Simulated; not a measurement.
# F6OsGe, r2SCAN: a self-consistent calculation at fixed positions

Program: an electronic-structure code (development build), plane waves with its own PAW datasets. The cell is a known structure type with other elements put in, then strained and with its atoms displaced. It was generated, and needn't be a real material.

## Input

Lengths are in Å, energies in eV and positions fractional. Keys for the starting density, mixing and convergence are left out.

```yaml
crystal:
  lattice:
    - [5.029226, 0.026028, 0.067568]
    - [-2.492072, 4.408279, -0.080143]
    - [-2.446998, 1.413134, 4.450066]
  atoms:
    - { symbol: F, position: [0.444494, 0.992001, 0.252691] }
    - { symbol: F, position: [0.05174, 0.209863, 0.261249] }
    - { symbol: F, position: [0.824361, 0.57249, 0.272198] }
    - { symbol: F, position: [0.589032, 0.014866, 0.754086] }
    - { symbol: F, position: [0.955101, 0.773408, 0.780637] }
    - { symbol: F, position: [0.247116, 0.446481, 0.748848] }
    - { symbol: Os, position: [0.517956, 0.526516, 0.482894] }
    - { symbol: Ge, position: [0.993658, 0.98394, 0.969424] }
kpoints:
  mp_grid: { grid: [4, 4, 4], shift: [0.5, 0.0, 0.0] }
magnetization:
  spin_polarized: false
scf:
  occupations: { method: fermi_dirac }
  lower_state_search: "off"
hamiltonian:
  pseudopotentials: { kind: paw }
  xc: r2scan
basis:
  ecutwfc: 500
```

## Result

- Free energy: -20553.7164 eV per cell, -2569.2145 eV per atom (its zero depends on the PAW datasets)
- Energy extrapolated to zero smearing: -20553.6814 eV per cell
- Valence electrons: 72
- k-points at the start of the run: 32
- Spin: not polarised

Electrons near each atom are the smooth valence density's integral over a sphere (radii in Å: F 0.96, Os 1.40, Ge 1.40). The spheres may overlap, only waves up to 11 Å⁻¹ are summed, and the values aren't ionic charges.

| Atom | Electrons |
|---|---|
| F 1 | 6.66 |
| F 2 | 6.65 |
| F 3 | 6.69 |
| F 4 | 6.69 |
| F 5 | 6.85 |
| F 6 | 6.67 |
| Os 7 | 14.29 |
| Ge 8 | 13.88 |

Long-wave Fourier components of the smooth valence density, as its integral over the cell times exp(-iG·r), in electrons:

| h k l | d, Å | Re | Im |
|---|---|---|---|
| 0 0 1 | 4.497 | -1.03 | 0.69 |
| 0 1 0 | 4.227 | 2.78 | 3.51 |
| 1 0 0 | 4.191 | 2.99 | 1.94 |
| 1 -1 -1 | 4.100 | 5.16 | -4.12 |
| 1 -1 0 | 3.714 | 17.5 | 0.21 |
| 0 1 1 | 3.662 | 15.2 | 2.47 |
| 1 0 -1 | 3.658 | 18.2 | -1.92 |
| 0 1 -1 | 2.709 | 22.7 | -1.19 |
| 1 0 1 | 2.692 | 19.0 | 0.18 |
| 1 -1 -2 | 2.623 | 16.1 | -6.43 |
| 1 1 0 | 2.554 | 0.77 | 1.80 |
| 1 -2 -1 | 2.531 | 3.81 | -1.95 |
| 2 -1 -1 | 2.514 | 2.50 | -2.11 |
| 1 -1 1 | 2.329 | -2.79 | 0.77 |

This state isn't known to be the ground state.
